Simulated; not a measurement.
# Se2Cr, a composed functional: a self-consistent calculation at fixed positions

Program: an electronic-structure code (development build), plane waves with its own PAW datasets. The cell is strained, with displaced atoms. It was generated, and needn't be a real material.

## Input

Lengths are in Å, energies in eV and positions fractional. Keys for the starting density, mixing and convergence are left out.

```yaml
crystal:
  lattice:
    - [3.032961, 1.76686, -0.002402]
    - [3.036493, -1.772905, 0.00403]
    - [1.02323, 0.01936, -11.200263]
  atoms:
    - { symbol: Se, position: [0.297876, 0.321647, 0.116802] }
    - { symbol: Se, position: [0.584674, 0.757628, 0.86972] }
    - { symbol: Cr, position: [0.037111, 0.994031, 0.995962] }
kpoints:
  mp_grid: { grid: [4, 4, 1], shift: [0, 0, 0] }
magnetization:
  spin_polarized: false
scf:
  occupations: { method: gaussian, width: 0.0648 }
hamiltonian:
  pseudopotentials: { kind: paw }
  xc: { preset: r2scan0, exx: 0.133 }
basis:
  ecutwfc: 500
```

## Result

The hybrid ran on the mesh above. Its free energy and density were then corrected to a 6×6×2 mesh, by adding the change that an r2SCAN run showed between the two meshes.

- Free energy: -14336.6945 eV per cell, -4778.8982 eV per atom (its zero depends on the PAW datasets)
- Valence electrons: 46
- k-points at the start of the run: 10
- Spin: not polarised

Electrons near each atom are the smooth valence density's integral over a sphere (radii in Å: Se 1.40, Cr 1.40). The spheres may overlap, only waves up to 11 Å⁻¹ are summed, and the values aren't ionic charges.

| Atom | Electrons |
|---|---|
| Se 1 | 15.12 |
| Se 2 | 15.17 |
| Cr 3 | 13.70 |

Long-wave Fourier components of the smooth valence density, as its integral over the cell times exp(-iG·r), in electrons:

| h k l | d, Å | Re | Im |
|---|---|---|---|
| 0 0 1 | 11.200 | 35.5 | 1.26 |
| 0 0 2 | 5.600 | 12.7 | 0.65 |
| 0 0 3 | 3.733 | -6.14 | -1.33 |
| 0 1 0 | 3.058 | 5.17 | 1.47 |
| 1 0 0 | 3.051 | -3.54 | -7.25 |
| 1 1 0 | 3.022 | -4.80 | -3.55 |
| 1 1 1 | 2.987 | 10.8 | -1.34 |
| 0 1 1 | 2.982 | -8.33 | 4.31 |
| 1 0 1 | 2.981 | -10.6 | -10.6 |
| 0 1 -1 | 2.918 | 20.3 | -3.20 |
| 1 0 -1 | 2.908 | 11.0 | -1.76 |
| 1 1 -1 | 2.853 | -12.1 | -3.66 |
| 0 0 4 | 2.800 | -11.6 | -2.59 |
| 1 1 2 | 2.767 | 23.9 | 1.84 |

This state isn't known to be the ground state.
